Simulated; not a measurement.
# Li4Si2Ba2, PBE: a self-consistent calculation at fixed positions

Program: an electronic-structure code (development build), plane waves with its own PAW datasets. The cell matches entry 7221325 of the Crystallography Open Database, at 1.032 times its volume per atom.

## Input

Lengths are in Å, energies in eV and positions fractional. Keys for the starting density, mixing and convergence are left out.

```yaml
crystal:
  lattice:
    - [4.789651, 0.0, 0.0]
    - [0.0, 6.820705, 0.0]
    - [0.0, 0.0, 6.315467]
  atoms:
    - { symbol: Li, position: [0.0, 0.25, 0.598] }
    - { symbol: Li, position: [0.0, 0.75, 0.598] }
    - { symbol: Li, position: [0.5, 0.25, 0.402] }
    - { symbol: Li, position: [0.5, 0.75, 0.402] }
    - { symbol: Si, position: [0.0, 0.5, 0.302] }
    - { symbol: Si, position: [0.5, 0.0, 0.698] }
    - { symbol: Ba, position: [0.0, 0.0, 0.098] }
    - { symbol: Ba, position: [0.5, 0.5, 0.902] }
kpoints:
  mp_grid: { grid: [4, 3, 3], shift: [0.0, 0.5, 0.5] }
magnetization:
  spin_polarized: false
scf:
  occupations: { method: fermi_dirac }
  lower_state_search: "off"
hamiltonian:
  pseudopotentials: { kind: paw }
  xc: pbe
basis:
  ecutwfc: 420
```

## Result

- Free energy: -13991.2809 eV per cell, -1748.9101 eV per atom (its zero depends on the PAW datasets)
- Energy extrapolated to zero smearing: -13991.2496 eV per cell
- Valence electrons: 40
- k-points at the start of the run: 12
- Spin: not polarised

Electrons near each atom are the smooth valence density's integral over a sphere (radii in Å: Li 1.40, Si 1.40, Ba 1.40). The spheres may overlap, only waves up to 11 Å⁻¹ are summed, and the values aren't ionic charges.

| Atom | Electrons |
|---|---|
| Li 1 | 2.66 |
| Li 2 | 2.66 |
| Li 3 | 2.66 |
| Li 4 | 2.66 |
| Si 5 | 3.05 |
| Si 6 | 3.05 |
| Ba 7 | 7.36 |
| Ba 8 | 7.36 |

Long-wave Fourier components of the smooth valence density, as the integral over the cell of the density times exp(-iG·r), in electrons:

| h k l | d, Å | Re | Im |
|---|---|---|---|
| 0 0 1 | 6.316 | 1.70 | 0.00 |
| 0 1 1 | 4.634 | 0.00 | -2.03 |
| 0 1 -1 | 4.634 | 0.00 | 2.03 |
| 1 1 0 | 3.920 | 6.07 | 0.00 |
| 1 -1 0 | 3.920 | 6.07 | 0.00 |
| 1 0 1 | 3.816 | 0.00 | -4.59 |
| 1 0 -1 | 3.816 | 0.00 | 4.59 |
| 0 2 0 | 3.410 | 3.60 | 0.00 |
| 1 1 1 | 3.330 | 7.56 | 0.00 |
| 1 1 -1 | 3.330 | 7.56 | 0.00 |
| 1 -1 1 | 3.330 | 7.56 | 0.00 |
| 1 -1 -1 | 3.330 | 7.56 | 0.00 |
| 0 0 2 | 3.158 | 3.17 | 0.00 |
| 0 2 1 | 3.001 | 11.0 | 0.00 |

This state isn't known to be the ground state.
